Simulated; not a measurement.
# ZnH2, PBE: a self-consistent calculation at fixed positions

Program: an electronic-structure code (development build), plane waves with its own PAW datasets. The cell is a known structure type with other elements put in, then strained and with its atoms displaced. It was generated, and needn't be a real material.

## Input

Lengths are in Å, energies in eV and positions fractional. Keys for the starting density, mixing and convergence are left out.

```yaml
crystal:
  lattice:
    - [0.004705, 2.203119, 2.233445]
    - [2.133151, -0.000572, 2.238722]
    - [2.112582, 2.187827, 0.019997]
  atoms:
    - { symbol: Zn, position: [0.025096, 0.033967, 0.934887] }
    - { symbol: H, position: [0.283149, 0.261783, 0.163636] }
    - { symbol: H, position: [0.69094, 0.879077, 0.625669] }
kpoints:
  mp_grid: { grid: [7, 7, 7], shift: [0.5, 0.5, 0.5] }
magnetization:
  spin_polarized: false
scf:
  occupations: { method: fermi_dirac, width: 0.0241 }
  lower_state_search: "off"
hamiltonian:
  pseudopotentials: { kind: paw }
  xc: pbe
basis:
  ecutwfc: 420
```

## Result

- Free energy: -3348.9147 eV per cell, -1116.3049 eV per atom (its zero depends on the PAW datasets)
- Energy extrapolated to zero smearing: -3348.9142 eV per cell
- Valence electrons: 14
- k-points at the start of the run: 172
- Spin: not polarised

Electrons near each atom are the smooth valence density's integral over a sphere (radii in Å: Zn 1.40, H 0.66). The spheres may overlap, only waves up to 11 Å⁻¹ are summed, and the values aren't ionic charges.

| Atom | Electrons |
|---|---|
| Zn 1 | 11.65 |
| H 2 | 0.68 |
| H 3 | 0.70 |

Long-wave Fourier components of the smooth valence density, as its integral over the cell times exp(-iG·r), in electrons:

| h k l | d, Å | Re | Im |
|---|---|---|---|
| 0 1 0 | 2.527 | 7.81 | -1.78 |
| 1 1 1 | 2.526 | 7.63 | 0.28 |
| 1 0 0 | 2.518 | 7.13 | -1.22 |
| 0 0 1 | 2.495 | 6.79 | 2.90 |
| 1 1 0 | 2.226 | 5.48 | -2.15 |
| 1 0 1 | 2.196 | 5.98 | 1.02 |
| 0 1 1 | 2.120 | 5.61 | 1.09 |
| 2 1 1 | 1.568 | 5.55 | -0.40 |
| 0 1 -1 | 1.558 | 4.33 | -3.40 |
| 1 2 1 | 1.544 | 5.47 | -0.95 |
| 1 -1 0 | 1.531 | 5.33 | 0.50 |
| 1 0 -1 | 1.526 | 4.62 | -2.94 |
| 1 1 2 | 1.520 | 4.74 | 2.57 |
| 2 2 1 | 1.340 | 4.03 | -1.38 |

This state isn't known to be the ground state.
